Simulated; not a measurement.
# F6CoSn, PBE: a self-consistent calculation at fixed positions

Program: an electronic-structure code (development build), plane waves with its own PAW datasets. The cell matches entry 1537435 of the Crystallography Open Database, at 1.027 times its volume per atom.

## Input

Lengths are in Å, energies in eV and positions fractional. Keys for the starting density, mixing and convergence are left out.

```yaml
crystal:
  lattice:
    - [5.257836, 0.0, 0.0]
    - [-2.628918, 4.553421, 0.0]
    - [0.0, -3.035611, 4.686073]
  atoms:
    - { symbol: F, position: [0.421, 0.23, 0.249] }
    - { symbol: F, position: [0.019, 0.44, 0.249] }
    - { symbol: F, position: [0.809, 0.828, 0.249] }
    - { symbol: F, position: [0.579, 0.77, 0.751] }
    - { symbol: F, position: [0.981, 0.56, 0.751] }
    - { symbol: F, position: [0.191, 0.172, 0.751] }
    - { symbol: Co, position: [0.5, 0.0, 0.5] }
    - { symbol: Sn, position: [0.0, 0.0, 0.0] }
kpoints:
  mp_grid: { grid: [4, 5, 4], shift: [0.5, 0.0, 0.5] }
magnetization:
  spin_polarized: false
scf:
  occupations: { method: fermi_dirac }
  lower_state_search: "off"
hamiltonian:
  pseudopotentials: { kind: paw }
  xc: pbe
basis:
  ecutwfc: 420
```

## Result

- Free energy: -15997.5590 eV per cell, -1999.6949 eV per atom (its zero depends on the PAW datasets)
- Energy extrapolated to zero smearing: -15997.3839 eV per cell
- Valence electrons: 73
- k-points at the start of the run: 40
- Spin: not polarised

Electrons near each atom are the smooth valence density's integral over a sphere (radii in Å: F 0.96, Co 1.39, Sn 1.40). The spheres may overlap, only waves up to 11 Å⁻¹ are summed, and the values aren't ionic charges.

| Atom | Electrons |
|---|---|
| F 1 | 6.66 |
| F 2 | 6.66 |
| F 3 | 6.66 |
| F 4 | 6.66 |
| F 5 | 6.66 |
| F 6 | 6.66 |
| Co 7 | 15.48 |
| Sn 8 | 12.72 |

Long-wave Fourier components of the smooth valence density, as its integral over the cell times exp(-iG·r), in electrons:

| h k l | d, Å | Re | Im |
|---|---|---|---|
| 0 0 1 | 4.686 | -3.73 | 0.00 |
| 0 1 -1 | 4.332 | 1.92 | 0.00 |
| 1 0 0 | 4.332 | 1.92 | 0.00 |
| 1 -1 0 | 4.332 | 1.92 | 0.00 |
| 1 0 -1 | 3.822 | 18.9 | 0.00 |
| 1 -1 1 | 3.822 | 18.9 | 0.00 |
| 0 1 0 | 3.822 | 18.9 | 0.00 |
| 0 1 -2 | 2.782 | 23.0 | 0.00 |
| 1 0 1 | 2.782 | 23.0 | 0.00 |
| 1 -1 -1 | 2.782 | 23.0 | 0.00 |
| 1 1 -1 | 2.629 | 5.39 | 0.00 |
| 1 -2 1 | 2.629 | 5.39 | 0.00 |
| 2 -1 0 | 2.629 | 5.39 | 0.00 |
| 1 0 -2 | 2.392 | -8.98 | 0.00 |

This state isn't known to be the ground state.
